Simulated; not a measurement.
# Sn2O9Nb5, r2SCAN: a self-consistent calculation at fixed positions

Program: an electronic-structure code (development build), plane waves with its own PAW datasets. The cell is a known structure type with other elements put in, at an estimated volume. It was generated, and needn't be a real material.

## Input

Lengths are in Å, energies in eV and positions fractional. Keys for the starting density, mixing and convergence are left out.

```yaml
crystal:
  lattice:
    - [4.060376, 0.0, 0.0]
    - [0.0, 4.060376, 0.0]
    - [0.0, 0.0, 11.90174]
  atoms:
    - { symbol: Sn, position: [0.0, 0.0, 0.1681] }
    - { symbol: Sn, position: [0.0, 0.0, 0.8319] }
    - { symbol: O, position: [0.5, 0.5, 0.1622] }
    - { symbol: O, position: [0.5, 0.5, 0.8378] }
    - { symbol: O, position: [0.0, 0.0, 0.5] }
    - { symbol: Nb, position: [0.0, 0.5, 0.5] }
    - { symbol: Nb, position: [0.5, 0.0, 0.5] }
    - { symbol: O, position: [0.5, 0.0, 0.0] }
    - { symbol: O, position: [0.0, 0.5, 0.0] }
    - { symbol: Nb, position: [0.5, 0.5, 0.0] }
    - { symbol: O, position: [0.5, 0.0, 0.3353] }
    - { symbol: O, position: [0.0, 0.5, 0.3353] }
    - { symbol: O, position: [0.5, 0.0, 0.6647] }
    - { symbol: O, position: [0.0, 0.5, 0.6647] }
    - { symbol: Nb, position: [0.5, 0.5, 0.3375] }
    - { symbol: Nb, position: [0.5, 0.5, 0.6625] }
kpoints:
  mp_grid: { grid: [5, 5, 2], shift: [0.0, 0.0, 0.0] }
magnetization:
  spin_polarized: false
scf:
  occupations: { method: gaussian, width: 0.0388 }
  lower_state_search: "off"
hamiltonian:
  pseudopotentials: { kind: paw }
  xc: r2scan
basis:
  ecutwfc: 500
```

## Result

- Free energy: -40021.2833 eV per cell, -2501.3302 eV per atom (its zero depends on the PAW datasets)
- Energy extrapolated to zero smearing: -40021.2798 eV per cell
- Valence electrons: 147
- k-points at the start of the run: 12
- Spin: not polarised

Electrons near each atom are the smooth valence density's integral over a sphere (radii in Å: Sn 1.40, O 0.95, Nb 1.40). The spheres may overlap, only waves up to 11 Å⁻¹ are summed, and the values aren't ionic charges.

| Atom | Electrons |
|---|---|
| Sn 1 | 11.83 |
| Sn 2 | 11.83 |
| O 3 | 5.77 |
| O 4 | 5.77 |
| O 5 | 5.96 |
| Nb 6 | 12.34 |
| Nb 7 | 12.34 |
| O 8 | 5.75 |
| O 9 | 5.75 |
| Nb 10 | 12.09 |
| O 11 | 5.88 |
| O 12 | 5.88 |
| O 13 | 5.88 |
| O 14 | 5.88 |
| Nb 15 | 12.02 |
| Nb 16 | 12.02 |

Long-wave Fourier components of the smooth valence density, as its integral over the cell times exp(-iG·r), in electrons:

| h k l | d, Å | Re | Im |
|---|---|---|---|
| 0 0 1 | 11.902 | -12.2 | 0.00 |
| 0 0 2 | 5.951 | 11.6 | 0.00 |
| 0 1 0 | 4.060 | -12.1 | 0.00 |
| 1 0 0 | 4.060 | -12.1 | 0.00 |
| 0 0 3 | 3.967 | 3.83 | 0.00 |
| 0 1 1 | 3.843 | -0.04 | 0.00 |
| 0 1 -1 | 3.843 | -0.04 | 0.00 |
| 1 0 1 | 3.843 | -0.04 | 0.00 |
| 1 0 -1 | 3.843 | -0.04 | 0.00 |
| 0 1 2 | 3.354 | -0.95 | 0.00 |
| 0 1 -2 | 3.354 | -0.95 | 0.00 |
| 1 0 2 | 3.354 | -0.95 | 0.00 |
| 1 0 -2 | 3.354 | -0.95 | 0.00 |
| 0 0 4 | 2.975 | 3.47 | 0.00 |

This state isn't known to be the ground state.
